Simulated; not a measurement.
# F2Pt, r2SCAN: a self-consistent calculation at fixed positions

Program: an electronic-structure code (development build), plane waves with its own PAW datasets. The cell is a known structure type with other elements put in, at an estimated volume. It was generated, and needn't be a real material.

## Input

Lengths are in Å, energies in eV and positions fractional. Keys for the starting density, mixing and convergence are left out.

```yaml
crystal:
  lattice:
    - [3.059455, 0.0, 0.0]
    - [-1.529727, 2.649566, 0.0]
    - [0.0, 0.0, 4.129254]
  atoms:
    - { symbol: F, position: [0.3333, 0.6667, 0.255] }
    - { symbol: F, position: [0.6667, 0.3333, 0.745] }
    - { symbol: Pt, position: [0.0, 0.0, 0.0] }
kpoints:
  mp_grid: { grid: [7, 7, 4], shift: [0.0, 0.0, 0.0] }
magnetization:
  spin_polarized: false
scf:
  occupations: { method: fermi_dirac, width: 0.0778 }
  lower_state_search: "off"
hamiltonian:
  pseudopotentials: { kind: paw }
  xc: r2scan
basis:
  ecutwfc: 500
```

## Result

- Free energy: -14150.6714 eV per cell, -4716.8905 eV per atom (its zero depends on the PAW datasets)
- Energy extrapolated to zero smearing: -14150.6322 eV per cell
- Valence electrons: 32
- k-points at the start of the run: 60
- Spin: not polarised

Electrons near each atom are the smooth valence density's integral over a sphere (radii in Å: F 0.96, Pt 1.40). The spheres may overlap, only waves up to 11 Å⁻¹ are summed, and the values aren't ionic charges.

| Atom | Electrons |
|---|---|
| F 1 | 6.80 |
| F 2 | 6.80 |
| Pt 3 | 17.30 |

Long-wave Fourier components of the smooth valence density, as its integral over the cell times exp(-iG·r), in electrons:

| h k l | d, Å | Re | Im |
|---|---|---|---|
| 0 0 1 | 4.129 | 13.0 | 0.00 |
| 1 0 0 | 2.650 | 4.60 | 0.00 |
| 0 1 0 | 2.650 | 4.60 | 0.00 |
| 1 -1 0 | 2.650 | 4.59 | 0.00 |
| 1 0 1 | 2.230 | 0.26 | 0.00 |
| 1 0 -1 | 2.230 | 15.5 | 0.00 |
| 0 1 1 | 2.230 | 15.5 | 0.00 |
| 0 1 -1 | 2.230 | 0.26 | 0.00 |
| 1 -1 1 | 2.230 | 15.5 | 0.00 |
| 1 -1 -1 | 2.230 | 0.26 | 0.00 |
| 0 0 2 | 2.065 | -1.23 | 0.00 |
| 0 1 2 | 1.629 | 6.91 | 0.00 |
| 0 1 -2 | 1.629 | 7.58 | 0.00 |
| 1 0 2 | 1.629 | 7.58 | 0.00 |

This state isn't known to be the ground state.
